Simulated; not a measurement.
# Sr3As3Na3, a composed functional: a self-consistent calculation at fixed positions

Program: an electronic-structure code (development build), plane waves with its own PAW datasets. The cell matches entry 8104016 of the Crystallography Open Database, at 1.048 times its volume per atom.

## Input

Lengths are in Å, energies in eV and positions fractional. Keys for the starting density, mixing and convergence are left out.

```yaml
crystal:
  lattice:
    - [7.95345323, 0.0, 0.0]
    - [-3.97672662, 6.88788961, 0.0]
    - [0.0, 0.0, 4.65788518]
  atoms:
    - { symbol: Sr, position: [0.58365, 0.0, 0.5] }
    - { symbol: Sr, position: [0.41635, 0.41635, 0.5] }
    - { symbol: Sr, position: [0.0, 0.58365, 0.5] }
    - { symbol: As, position: [0.0, 0.0, 0.5] }
    - { symbol: As, position: [0.33333, 0.66667, 0.0] }
    - { symbol: As, position: [0.66667, 0.33333, 0.0] }
    - { symbol: Na, position: [0.24098, 0.0, 0.0] }
    - { symbol: Na, position: [0.75902, 0.75902, 0.0] }
    - { symbol: Na, position: [0.0, 0.24098, 0.0] }
kpoints:
  mp_grid: { grid: [3, 3, 4], shift: [0.0, 0.0, 0.0] }
magnetization:
  spin_polarized: false
scf:
  occupations: { method: fermi_dirac, width: 0.016 }
  lower_state_search: "off"
hamiltonian:
  pseudopotentials: { kind: paw }
  xc: { exchange: pbe, correlation: pbe }
basis:
  ecutwfc: 420
```

## Result

- Free energy: -29668.1800 eV per cell, -3296.4644 eV per atom (its zero depends on the PAW datasets)
- Energy extrapolated to zero smearing: -29668.1800 eV per cell
- Valence electrons: 102
- k-points at the start of the run: 9
- Spin: not polarised

Electrons near each atom are the smooth valence density's integral over a sphere (radii in Å: Sr 1.40, As 1.40, Na 1.40). The spheres may overlap, only waves up to 11 Å⁻¹ are summed, and the values aren't ionic charges.

| Atom | Electrons |
|---|---|
| Sr 1 | 8.00 |
| Sr 2 | 8.00 |
| Sr 3 | 8.00 |
| As 4 | 14.00 |
| As 5 | 14.00 |
| As 6 | 14.00 |
| Na 7 | 8.33 |
| Na 8 | 8.33 |
| Na 9 | 8.33 |

Long-wave Fourier components of the smooth valence density, as its integral over the cell times exp(-iG·r), in electrons:

| h k l | d, Å | Re | Im |
|---|---|---|---|
| 0 1 0 | 6.888 | 3.20 | 0.00 |
| 1 -1 0 | 6.888 | 3.20 | 0.00 |
| 1 0 0 | 6.888 | 3.20 | 0.00 |
| 0 0 1 | 4.658 | 15.4 | 0.00 |
| 1 1 0 | 3.977 | 21.9 | -2.44 |
| 1 -2 0 | 3.977 | 21.9 | -2.44 |
| 2 -1 0 | 3.977 | 21.9 | 2.44 |
| 0 1 1 | 3.858 | -11.1 | 0.00 |
| 0 1 -1 | 3.858 | -11.1 | 0.00 |
| 1 -1 1 | 3.858 | -11.1 | 0.00 |
| 1 -1 -1 | 3.858 | -11.1 | 0.00 |
| 1 0 1 | 3.858 | -11.1 | 0.00 |
| 1 0 -1 | 3.858 | -11.1 | 0.00 |
| 0 2 0 | 3.444 | 3.76 | 0.00 |

This state isn't known to be the ground state.
